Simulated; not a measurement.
# Nd2Rh4, a composed functional +U: a self-consistent calculation at fixed positions

Program: an electronic-structure code (development build), plane waves with its own PAW datasets. The cell is strained, with displaced atoms. It was generated, and needn't be a real material.

## Input

Lengths are in Å, energies in eV and positions fractional. Keys for the starting density, mixing and convergence are left out.

```yaml
crystal:
  lattice:
    - [-0.063657, 3.860179, 3.87066]
    - [3.802191, 0.016874, 3.790129]
    - [3.81964, 3.797097, -0.000575]
  symmetry: { detect: false, time_reversal: true }
  atoms:
    - { symbol: Nd, position: [0.006547, 0.983145, 0.007013] }
    - { symbol: Nd, position: [0.276626, 0.25591, 0.246564] }
    - { symbol: Rh, position: [0.614983, 0.634672, 0.62508] }
    - { symbol: Rh, position: [0.167346, 0.584558, 0.606569] }
    - { symbol: Rh, position: [0.645659, 0.648393, 0.103203] }
    - { symbol: Rh, position: [0.624916, 0.115694, 0.616913] }
kpoints:
  mp_grid: { grid: [4, 4, 4], shift: [0.0, 0.0, 0.0] }
magnetization:
  spin_polarized: false
scf:
  occupations: { method: tetrahedron }
hamiltonian:
  pseudopotentials: { kind: paw }
  xc: { exchange: { rpw86: 0.74, pbe: 0.26 }, correlation: pbe }
  hubbard:
    projectors: all-electron-ortho-atomic
    sites: [{ species: Rh, l: d, u_eff: 3.26 }]
basis:
  ecutwfc: 420
```

## Result

- Free energy: -40482.7283 eV per cell, -6747.1214 eV per atom (its zero depends on the PAW datasets)
- Valence electrons: 96
- k-points at the start of the run: 36
- Spin: not polarised

Electrons near each atom are the smooth valence density's integral over a sphere (radii in Å: Nd 1.40, Rh 1.40). The spheres may overlap, only waves up to 11 Å⁻¹ are summed, and the values aren't ionic charges.

| Atom | Electrons |
|---|---|
| Nd 1 | 11.59 |
| Nd 2 | 11.61 |
| Rh 3 | 16.39 |
| Rh 4 | 16.38 |
| Rh 5 | 16.38 |
| Rh 6 | 16.42 |

Eigenvalues of the Hubbard occupation matrices (for one spin):

- Rh 3 4d: 0.77 0.78 0.86 0.88 0.89
- Rh 4 4d: 0.77 0.78 0.86 0.88 0.89
- Rh 5 4d: 0.77 0.78 0.86 0.88 0.89
- Rh 6 4d: 0.76 0.77 0.86 0.89 0.89

Long-wave Fourier components of the smooth valence density, as the integral over the cell of the density times exp(-iG·r), in electrons:

| h k l | d, Å | Re | Im |
|---|---|---|---|
| 1 0 0 | 4.504 | -13.6 | 7.93 |
| 0 0 1 | 4.406 | -9.94 | 9.14 |
| 1 1 1 | 4.405 | -7.19 | -10.3 |
| 0 1 0 | 4.379 | -9.69 | 10.6 |
| 0 1 1 | 3.842 | 2.55 | 1.48 |
| 1 1 0 | 3.829 | -3.91 | 2.75 |
| 1 0 1 | 3.819 | 3.32 | 0.41 |
| 1 0 -1 | 2.741 | 12.3 | 5.41 |
| 2 1 1 | 2.733 | 10.7 | -2.70 |
| 1 -1 0 | 2.725 | 12.4 | 5.31 |
| 1 1 2 | 2.693 | 10.7 | 2.68 |
| 1 2 1 | 2.684 | 10.0 | -0.92 |
| 0 1 -1 | 2.677 | 11.2 | 3.92 |
| 1 -1 -1 | 2.340 | 21.3 | 8.94 |

This state isn't known to be the ground state. Spin polarisation was switched off, and a magnetic state may lie much lower.
